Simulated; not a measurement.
# Bi2EuCuO4, PBE: a self-consistent calculation at fixed positions

Program: an electronic-structure code (development build), plane waves with its own PAW datasets. The cell is a known structure type with other elements put in, then strained and with its atoms displaced. It was generated, and needn't be a real material.

## Input

Lengths are in Å, energies in eV and positions fractional. Keys for the starting density, mixing and convergence are left out.

```yaml
crystal:
  lattice:
    - [3.797978, 0.014365, -0.011086]
    - [0.014365, 3.80264, -0.026447]
    - [-0.027015, -0.064447, 9.167216]
  atoms:
    - { symbol: Bi, position: [0.488279, 0.489964, 0.739286] }
    - { symbol: Bi, position: [0.498729, 0.509887, 0.25725] }
    - { symbol: Eu, position: [0.990777, 0.005819, 0.003331] }
    - { symbol: Cu, position: [0.002247, 0.995012, 0.496629] }
    - { symbol: O, position: [0.495205, 0.998164, 0.854098] }
    - { symbol: O, position: [0.978479, 0.505216, 0.85848] }
    - { symbol: O, position: [0.49738, 0.998226, 0.152601] }
    - { symbol: O, position: [0.007765, 0.509848, 0.145569] }
kpoints:
  mp_grid: { grid: [5, 5, 2], shift: [0.0, 0.5, 0.5] }
magnetization:
  spin_polarized: false
scf:
  occupations: { method: fermi_dirac }
  lower_state_search: "off"
hamiltonian:
  pseudopotentials: { kind: paw }
  xc: pbe
basis:
  ecutwfc: 420
```

## Result

- Free energy: -42448.5179 eV per cell, -5306.0647 eV per atom (its zero depends on the PAW datasets)
- Energy extrapolated to zero smearing: -42448.1709 eV per cell
- Valence electrons: 90
- k-points at the start of the run: 25
- Spin: not polarised

Electrons near each atom are the smooth valence density's integral over a sphere (radii in Å: Bi 1.40, Eu 1.40, Cu 1.40, O 0.95). The spheres may overlap, only waves up to 11 Å⁻¹ are summed, and the values aren't ionic charges.

| Atom | Electrons |
|---|---|
| Bi 1 | 12.84 |
| Bi 2 | 12.93 |
| Eu 3 | 15.03 |
| Cu 4 | 18.12 |
| O 5 | 5.75 |
| O 6 | 5.75 |
| O 7 | 5.78 |
| O 8 | 5.78 |

Long-wave Fourier components of the smooth valence density, as its integral over the cell times exp(-iG·r), in electrons:

| h k l | d, Å | Re | Im |
|---|---|---|---|
| 0 0 1 | 9.166 | 9.90 | -0.97 |
| 0 0 2 | 4.583 | 2.33 | -0.08 |
| 0 1 0 | 3.802 | 8.33 | 0.66 |
| 1 0 0 | 3.798 | 8.24 | -0.14 |
| 0 1 -1 | 3.530 | -4.92 | 0.07 |
| 1 0 -1 | 3.516 | -3.13 | 1.54 |
| 1 0 1 | 3.502 | -3.22 | 0.54 |
| 0 1 1 | 3.495 | -2.46 | -1.11 |
| 0 0 3 | 3.055 | -19.1 | -0.59 |
| 0 1 -2 | 2.947 | 38.6 | -0.61 |
| 1 0 -2 | 2.933 | 40.5 | 0.51 |
| 1 0 2 | 2.916 | 38.7 | 1.38 |
| 0 1 2 | 2.906 | 38.1 | 0.57 |
| 1 1 0 | 2.697 | 19.6 | 0.74 |

This state isn't known to be the ground state.
